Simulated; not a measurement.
# Al10Ba6, a composed functional: a self-consistent calculation at fixed positions

Program: an electronic-structure code (development build), plane waves with its own PAW datasets. The cell is a known structure type with other elements put in, then strained and with its atoms displaced. It was generated, and needn't be a real material.

## Input

Lengths are in Å, energies in eV and positions fractional. Keys for the starting density, mixing and convergence are left out.

```yaml
crystal:
  lattice:
    - [10.336518, 0.162858, 0.001992]
    - [0.092975, 5.771765, 0.033196]
    - [-2.597526, -0.001844, 7.024122]
  atoms:
    - { symbol: Al, position: [0.540102, 0.260853, 0.199153] }
    - { symbol: Al, position: [0.451224, 0.735035, 0.793717] }
    - { symbol: Al, position: [0.192699, 0.24188, 0.75313] }
    - { symbol: Al, position: [0.837308, 0.744412, 0.27322] }
    - { symbol: Al, position: [0.747917, 0.251766, 0.84127] }
    - { symbol: Al, position: [0.232911, 0.750356, 0.139533] }
    - { symbol: Al, position: [0.652817, 0.044119, 0.028062] }
    - { symbol: Al, position: [0.346252, 0.469958, 0.010992] }
    - { symbol: Al, position: [0.354521, 0.973801, 0.975087] }
    - { symbol: Al, position: [0.662762, 0.50081, 0.023367] }
    - { symbol: Ba, position: [0.427519, 0.248007, 0.571527] }
    - { symbol: Ba, position: [0.590528, 0.751517, 0.451404] }
    - { symbol: Ba, position: [0.845767, 0.289388, 0.502056] }
    - { symbol: Ba, position: [0.144102, 0.729507, 0.537119] }
    - { symbol: Ba, position: [0.076889, 0.24356, 0.123603] }
    - { symbol: Ba, position: [0.925975, 0.765109, 0.845979] }
kpoints:
  mp_grid: { grid: [2, 3, 3], shift: [0.0, 0.5, 0.5] }
magnetization:
  spin_polarized: false
scf:
  occupations: { method: fermi_dirac }
  lower_state_search: "off"
hamiltonian:
  pseudopotentials: { kind: paw }
  xc:
    exchange: { pbe: { weight: 1.0, kappa: 0.908, mu: 0.1978 } }
    correlation: pbesol
basis:
  ecutwfc: 420
```

## Result

- Free energy: -41009.5102 eV per cell, -2563.0944 eV per atom (its zero depends on the PAW datasets)
- Energy extrapolated to zero smearing: -41009.3450 eV per cell
- Valence electrons: 90
- k-points at the start of the run: 10
- Spin: not polarised

Electrons near each atom are the smooth valence density's integral over a sphere (radii in Å: Al 1.40, Ba 1.40). The spheres may overlap, only waves up to 11 Å⁻¹ are summed, and the values aren't ionic charges.

| Atom | Electrons |
|---|---|
| Al 1 | 2.42 |
| Al 2 | 2.23 |
| Al 3 | 2.20 |
| Al 4 | 2.07 |
| Al 5 | 2.34 |
| Al 6 | 2.22 |
| Al 7 | 2.32 |
| Al 8 | 2.39 |
| Al 9 | 2.37 |
| Al 10 | 2.31 |
| Ba 11 | 7.47 |
| Ba 12 | 7.45 |
| Ba 13 | 7.49 |
| Ba 14 | 7.48 |
| Ba 15 | 7.44 |
| Ba 16 | 7.45 |

Long-wave Fourier components of the smooth valence density, as its integral over the cell times exp(-iG·r), in electrons:

| h k l | d, Å | Re | Im |
|---|---|---|---|
| 1 0 0 | 9.691 | 2.38 | 0.88 |
| 0 0 1 | 7.024 | -7.43 | 3.68 |
| 1 0 -1 | 6.946 | 5.07 | -3.15 |
| 0 1 0 | 5.769 | -1.93 | -0.52 |
| 1 1 0 | 5.033 | -0.78 | 0.95 |
| 1 0 1 | 4.933 | 6.19 | -1.42 |
| 1 -1 0 | 4.885 | -0.44 | -2.33 |
| 2 0 -1 | 4.852 | 9.34 | -0.66 |
| 2 0 0 | 4.846 | 5.11 | -0.84 |
| 0 1 1 | 4.483 | -0.81 | -1.27 |
| 1 1 -1 | 4.467 | 5.25 | -0.93 |
| 0 1 -1 | 4.434 | 5.56 | -2.27 |
| 1 -1 -1 | 4.410 | -1.38 | 2.03 |
| 1 1 1 | 3.796 | -9.94 | 0.56 |

This state isn't known to be the ground state.
